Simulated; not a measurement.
# Pt3V, PBE: a self-consistent calculation at fixed positions

Program: an electronic-structure code (development build), plane waves with its own PAW datasets. The cell is a known structure type with other elements put in, at an estimated volume. It was generated, and needn't be a real material.

## Input

Lengths are in Å, energies in eV and positions fractional. Keys for the starting density, mixing and convergence are left out.

```yaml
crystal:
  lattice:
    - [3.828029, 0.0, 0.0]
    - [0.0, 3.828029, 0.0]
    - [0.0, 0.0, 3.828029]
  atoms:
    - { symbol: Pt, position: [0.0, 0.5, 0.5] }
    - { symbol: Pt, position: [0.5, 0.0, 0.5] }
    - { symbol: Pt, position: [0.5, 0.5, 0.0] }
    - { symbol: V, position: [0.0, 0.0, 0.0] }
kpoints:
  mp_grid: { grid: [5, 5, 5], shift: [0.5, 0.5, 0.5] }
magnetization:
  spin_polarized: false
scf:
  occupations: { method: fermi_dirac }
  lower_state_search: "off"
hamiltonian:
  pseudopotentials: { kind: paw }
  xc: pbe
basis:
  ecutwfc: 420
```

## Result

- Free energy: -40482.9095 eV per cell, -10120.7274 eV per atom (its zero depends on the PAW datasets)
- Energy extrapolated to zero smearing: -40482.7997 eV per cell
- Valence electrons: 67
- k-points at the start of the run: 10
- Spin: not polarised

Electrons near each atom are the smooth valence density's integral over a sphere (radii in Å: Pt 1.40, V 1.40). The spheres may overlap, only waves up to 11 Å⁻¹ are summed, and the values aren't ionic charges.

| Atom | Electrons |
|---|---|
| Pt 1 | 17.30 |
| Pt 2 | 17.30 |
| Pt 3 | 17.30 |
| V 4 | 12.39 |

Long-wave Fourier components of the smooth valence density, as its integral over the cell times exp(-iG·r), in electrons:

| h k l | d, Å | Re | Im |
|---|---|---|---|
| 0 0 1 | 3.828 | -3.36 | 0.00 |
| 0 1 0 | 3.828 | -3.36 | 0.00 |
| 1 0 0 | 3.828 | -3.36 | 0.00 |
| 0 1 1 | 2.707 | -2.11 | 0.00 |
| 0 1 -1 | 2.707 | -2.11 | 0.00 |
| 1 0 1 | 2.707 | -2.11 | 0.00 |
| 1 0 -1 | 2.707 | -2.11 | 0.00 |
| 1 1 0 | 2.707 | -2.11 | 0.00 |
| 1 -1 0 | 2.707 | -2.11 | 0.00 |
| 1 1 1 | 2.210 | 28.7 | 0.00 |
| 1 1 -1 | 2.210 | 28.7 | 0.00 |
| 1 -1 1 | 2.210 | 28.7 | 0.00 |
| 1 -1 -1 | 2.210 | 28.7 | 0.00 |
| 0 0 2 | 1.914 | 22.9 | 0.00 |

This state isn't known to be the ground state.
